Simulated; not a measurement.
# NaSn2As2, HSE06: a self-consistent calculation at fixed positions

Program: an electronic-structure code (development build), plane waves with its own PAW datasets. The cell is a known structure type with other elements put in, at an estimated volume, with no exact symmetry. It was generated, and needn't be a real material.

## Input

Lengths are in Å, energies in eV and positions fractional. Keys for the starting density, mixing and convergence are left out.

```yaml
crystal:
  lattice:
    - [4.01517769, 0.16901974, -0.08804549]
    - [-1.86121302, 3.47350456, 0.04257158]
    - [-2.16085984, 1.09764384, 8.9892604]
  atoms:
    - { symbol: Na, position: [0.960267, 0.965169, 0.969186] }
    - { symbol: Sn, position: [0.254901, 0.803199, 0.600577] }
    - { symbol: Sn, position: [0.841628, 0.273268, 0.376571] }
    - { symbol: As, position: [0.368447, 0.668724, 0.22199] }
    - { symbol: As, position: [0.623473, 0.388931, 0.773828] }
kpoints:
  mp_grid: { grid: [4, 4, 1], shift: [0, 0, 0] }
magnetization:
  spin_polarized: false
scf:
  occupations: { method: fermi_dirac }
hamiltonian:
  pseudopotentials: { kind: paw }
  xc: hse06
basis:
  ecutwfc: 420
```

## Result

The hybrid ran on the mesh above. Its free energy and density were then corrected to a 5×5×2 mesh, by adding the change that a PBE run showed between the two meshes.

- Free energy: -23258.1926 eV per cell, -4651.6385 eV per atom (its zero depends on the PAW datasets)
- Valence electrons: 67
- k-points at the start of the run: 10
- Spin: not polarised

Electrons near each atom are the smooth valence density's integral over a sphere (radii in Å: Na 1.40, Sn 1.40, As 1.40). The spheres may overlap, only waves up to 11 Å⁻¹ are summed, and the values aren't ionic charges.

| Atom | Electrons |
|---|---|
| Na 1 | 8.29 |
| Sn 2 | 12.18 |
| Sn 3 | 12.24 |
| As 4 | 14.02 |
| As 5 | 14.02 |

Long-wave Fourier components of the smooth valence density, as the integral over the cell of the density times exp(-iG·r), in electrons:

| h k l | d, Å | Re | Im |
|---|---|---|---|
| 0 0 1 | 8.939 | -6.72 | 0.31 |
| 0 0 2 | 4.470 | -12.9 | 2.76 |
| 1 0 0 | 3.566 | -3.93 | -0.13 |
| 1 0 -1 | 3.527 | 6.08 | 6.10 |
| 0 1 0 | 3.517 | -5.41 | 3.67 |
| 0 1 1 | 3.432 | 7.85 | 2.58 |
| 1 -1 -1 | 3.358 | -5.89 | -6.43 |
| 1 -1 0 | 3.237 | -11.5 | 0.70 |
| 0 1 -1 | 3.134 | -1.66 | 0.68 |
| 1 0 1 | 3.132 | -4.14 | 0.63 |
| 1 -1 -2 | 3.057 | 5.21 | -3.81 |
| 1 0 -2 | 3.055 | 39.5 | -8.02 |
| 0 0 3 | 2.980 | 4.20 | 4.99 |
| 0 1 2 | 2.962 | 38.1 | -0.39 |

This state isn't known to be the ground state.
